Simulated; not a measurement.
# Ga2Ca2N2, r2SCAN with spin-orbit coupling: a self-consistent calculation at fixed positions

Program: an electronic-structure code (development build), plane waves with its own PAW datasets. The cell matches entry 2106735 of the Crystallography Open Database, at 1.037 times its volume per atom.

## Input

Lengths are in Å, energies in eV and positions fractional. Keys for the starting density, mixing and convergence are left out.

```yaml
crystal:
  lattice:
    - [3.613495, 0.0, 0.0]
    - [0.0, 3.613495, 0.0]
    - [0.0, 0.0, 7.650082]
  atoms:
    - { symbol: Ga, position: [0.0, 0.5, 0.0839] }
    - { symbol: Ga, position: [0.5, 0.0, 0.9161] }
    - { symbol: Ca, position: [0.0, 0.5, 0.6503] }
    - { symbol: Ca, position: [0.5, 0.0, 0.3497] }
    - { symbol: "N", position: [0.0, 0.5, 0.33] }
    - { symbol: "N", position: [0.5, 0.0, 0.67] }
kpoints:
  mp_grid: { grid: [5, 5, 3], shift: [0.0, 0.0, 0.0] }
magnetization:
  noncollinear: true
  spin_orbit: true
scf:
  occupations: { method: fermi_dirac }
hamiltonian:
  pseudopotentials: { kind: paw_fr }
  xc: r2scan
basis:
  ecutwfc: 500
```

## Result

- Free energy: -11992.3869 eV per cell, -1998.7312 eV per atom (its zero depends on the PAW datasets)
- Energy extrapolated to zero smearing: -11992.3619 eV per cell
- Valence electrons: 56
- k-points at the start of the run: 12
- Spin: spinor wavefunctions, with every site's spin moment under 0.01 μB

Electrons near each atom are the smooth valence density's integral over a sphere (radii in Å: Ga 1.40, Ca 1.40, N 1.02). The spheres may overlap, only waves up to 11 Å⁻¹ are summed, and the values aren't ionic charges.

| Atom | Electrons |
|---|---|
| Ga 1 | 12.23 |
| Ga 2 | 12.23 |
| Ca 3 | 8.56 |
| Ca 4 | 8.56 |
| N 5 | 4.82 |
| N 6 | 4.82 |

Long-wave Fourier components of the smooth valence density, as its integral over the cell times exp(-iG·r), in electrons:

| h k l | d, Å | Re | Im |
|---|---|---|---|
| 0 0 1 | 7.650 | 5.85 | 0.00 |
| 0 0 2 | 3.825 | 1.50 | 0.00 |
| 0 1 1 | 3.267 | 0.00 | 6.31 |
| 0 1 -1 | 3.267 | 0.00 | -6.31 |
| 1 0 1 | 3.267 | 0.00 | -6.31 |
| 1 0 -1 | 3.267 | 0.00 | 6.31 |
| 0 1 2 | 2.627 | 0.00 | 18.8 |
| 0 1 -2 | 2.627 | 0.00 | -18.8 |
| 1 0 2 | 2.627 | 0.00 | -18.8 |
| 1 0 -2 | 2.627 | 0.00 | 18.8 |
| 1 1 0 | 2.555 | -32.2 | 0.00 |
| 1 -1 0 | 2.555 | -32.2 | 0.00 |
| 0 0 3 | 2.550 | 15.5 | 0.00 |
| 1 1 1 | 2.424 | -5.72 | 0.00 |

This state isn't known to be the ground state.
